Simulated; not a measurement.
# La2O2I2, a composed functional: a self-consistent calculation at fixed positions

Program: an electronic-structure code (development build), plane waves with its own PAW datasets. The cell matches entry 9009171 of the Crystallography Open Database, at 1.009 times its volume per atom.

## Input

Lengths are in Å, energies in eV and positions fractional. Keys for the starting density, mixing and convergence are left out.

```yaml
crystal:
  lattice:
    - [4.156856, 0.0, 0.0]
    - [0.0, 4.156856, 0.0]
    - [0.0, 0.0, 9.154311]
  atoms:
    - { symbol: La, position: [0.0, 0.5, 0.135] }
    - { symbol: La, position: [0.5, 0.0, 0.865] }
    - { symbol: O, position: [0.0, 0.0, 0.0] }
    - { symbol: O, position: [0.5, 0.5, 0.0] }
    - { symbol: I, position: [0.0, 0.5, 0.66] }
    - { symbol: I, position: [0.5, 0.0, 0.34] }
kpoints:
  mp_grid: { grid: [3, 3, 1], shift: [0, 0, 0] }
magnetization:
  spin_polarized: false
scf:
  occupations: { method: methfessel_paxton, width: 0.0159 }
hamiltonian:
  pseudopotentials: { kind: paw }
  xc: { exchange: pbe, correlation: pbe, exx: { coeff: 0.219 } }
basis:
  ecutwfc: 420
```

## Result

The hybrid ran on the mesh above. Its free energy and density were then corrected to a 4×4×2 mesh, by adding the change that a PBE run showed between the two meshes.

- Free energy: -28685.4524 eV per cell, -4780.9087 eV per atom (its zero depends on the PAW datasets)
- Valence electrons: 68
- k-points at the start of the run: 3
- Spin: not polarised

Electrons near each atom are the smooth valence density's integral over a sphere (radii in Å: La 1.40, O 0.95, I 1.40). The spheres may overlap, only waves up to 11 Å⁻¹ are summed, and the values aren't ionic charges.

| Atom | Electrons |
|---|---|
| La 1 | 8.15 |
| La 2 | 8.15 |
| O 3 | 5.72 |
| O 4 | 5.72 |
| I 5 | 15.15 |
| I 6 | 15.15 |

Long-wave Fourier components of the smooth valence density, as its integral over the cell times exp(-iG·r), in electrons:

| h k l | d, Å | Re | Im |
|---|---|---|---|
| 0 0 1 | 9.154 | 7.35 | 0.00 |
| 0 0 2 | 4.577 | -2.03 | 0.00 |
| 0 1 1 | 3.785 | 0.00 | -12.2 |
| 0 1 -1 | 3.785 | 0.00 | 12.2 |
| 1 0 1 | 3.785 | 0.00 | 12.2 |
| 1 0 -1 | 3.785 | 0.00 | -12.2 |
| 0 1 2 | 3.077 | 0.00 | 27.0 |
| 0 1 -2 | 3.077 | 0.00 | -27.0 |
| 1 0 2 | 3.077 | 0.00 | -27.0 |
| 1 0 -2 | 3.077 | 0.00 | 27.0 |
| 0 0 3 | 3.051 | 22.8 | 0.00 |
| 1 1 0 | 2.939 | -18.5 | 0.00 |
| 1 -1 0 | 2.939 | -18.5 | 0.00 |
| 1 1 1 | 2.799 | 14.2 | 0.00 |

This state isn't known to be the ground state.
